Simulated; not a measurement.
# Ta6Cr2Al4, r2SCAN: a self-consistent calculation at fixed positions

Program: an electronic-structure code (development build), plane waves with its own PAW datasets. The cell is a known structure type with other elements put in, then strained and with its atoms displaced. It was generated, and needn't be a real material.

## Input

Lengths are in Å, energies in eV and positions fractional. Keys for the starting density, mixing and convergence are left out.

```yaml
crystal:
  lattice:
    - [3.35526, 0.045984, -0.076871]
    - [-1.637806, 2.755158, -0.017932]
    - [-0.476044, -0.403069, 20.331263]
  atoms:
    - { symbol: Ta, position: [0.692661, 0.340524, 0.636342] }
    - { symbol: Ta, position: [0.336617, 0.683183, 0.129944] }
    - { symbol: Ta, position: [0.672098, 0.354105, 0.865993] }
    - { symbol: Ta, position: [0.354851, 0.679954, 0.362916] }
    - { symbol: Ta, position: [0.022974, 0.019272, 0.49815] }
    - { symbol: Ta, position: [0.97106, 0.001473, 0.995932] }
    - { symbol: Cr, position: [0.008482, 0.008941, 0.750805] }
    - { symbol: Cr, position: [0.988619, 0.972431, 0.252088] }
    - { symbol: Al, position: [0.293371, 0.640534, 0.566966] }
    - { symbol: Al, position: [0.660263, 0.325539, 0.070627] }
    - { symbol: Al, position: [0.309677, 0.657488, 0.935777] }
    - { symbol: Al, position: [0.637667, 0.310135, 0.43042] }
kpoints:
  mp_grid: { grid: [6, 6, 1], shift: [0.5, 0.5, 0.0] }
magnetization:
  spin_polarized: false
scf:
  occupations: { method: methfessel_paxton, width: 0.0182 }
  lower_state_search: "off"
hamiltonian:
  pseudopotentials: { kind: paw }
  xc: r2scan
basis:
  ecutwfc: 500
```

## Result

- Free energy: -68570.8408 eV per cell, -5714.2367 eV per atom (its zero depends on the PAW datasets)
- Energy extrapolated to zero smearing: -68570.8408 eV per cell
- Valence electrons: 118
- k-points at the start of the run: 18
- Spin: not polarised

Electrons near each atom are the smooth valence density's integral over a sphere (radii in Å: Ta 1.40, Cr 1.40, Al 1.40). The spheres may overlap, only waves up to 11 Å⁻¹ are summed, and the values aren't ionic charges.

| Atom | Electrons |
|---|---|
| Ta 1 | 11.37 |
| Ta 2 | 11.55 |
| Ta 3 | 11.37 |
| Ta 4 | 11.46 |
| Ta 5 | 12.03 |
| Ta 6 | 12.07 |
| Cr 7 | 12.90 |
| Cr 8 | 12.87 |
| Al 9 | 3.80 |
| Al 10 | 3.89 |
| Al 11 | 4.02 |
| Al 12 | 3.88 |

Long-wave Fourier components of the smooth valence density, as its integral over the cell times exp(-iG·r), in electrons:

| h k l | d, Å | Re | Im |
|---|---|---|---|
| 0 0 1 | 20.303 | 0.47 | 0.21 |
| 0 0 2 | 10.152 | -1.24 | 1.24 |
| 0 0 3 | 6.768 | 1.51 | -0.21 |
| 0 0 4 | 5.076 | 4.03 | -0.53 |
| 0 0 5 | 4.061 | -2.78 | 0.37 |
| 0 0 6 | 3.384 | 2.28 | 3.34 |
| 1 0 0 | 2.904 | 17.6 | 1.30 |
| 0 0 7 | 2.901 | -0.56 | 1.64 |
| 1 0 -1 | 2.899 | 14.1 | -0.14 |
| 1 0 1 | 2.851 | -14.4 | 3.15 |
| 1 0 -2 | 2.837 | -4.60 | 0.14 |
| 1 -1 0 | 2.836 | 16.7 | 0.14 |
| 1 -1 -1 | 2.816 | -13.9 | 0.64 |
| 1 -1 1 | 2.802 | 13.7 | 0.86 |

This state isn't known to be the ground state.
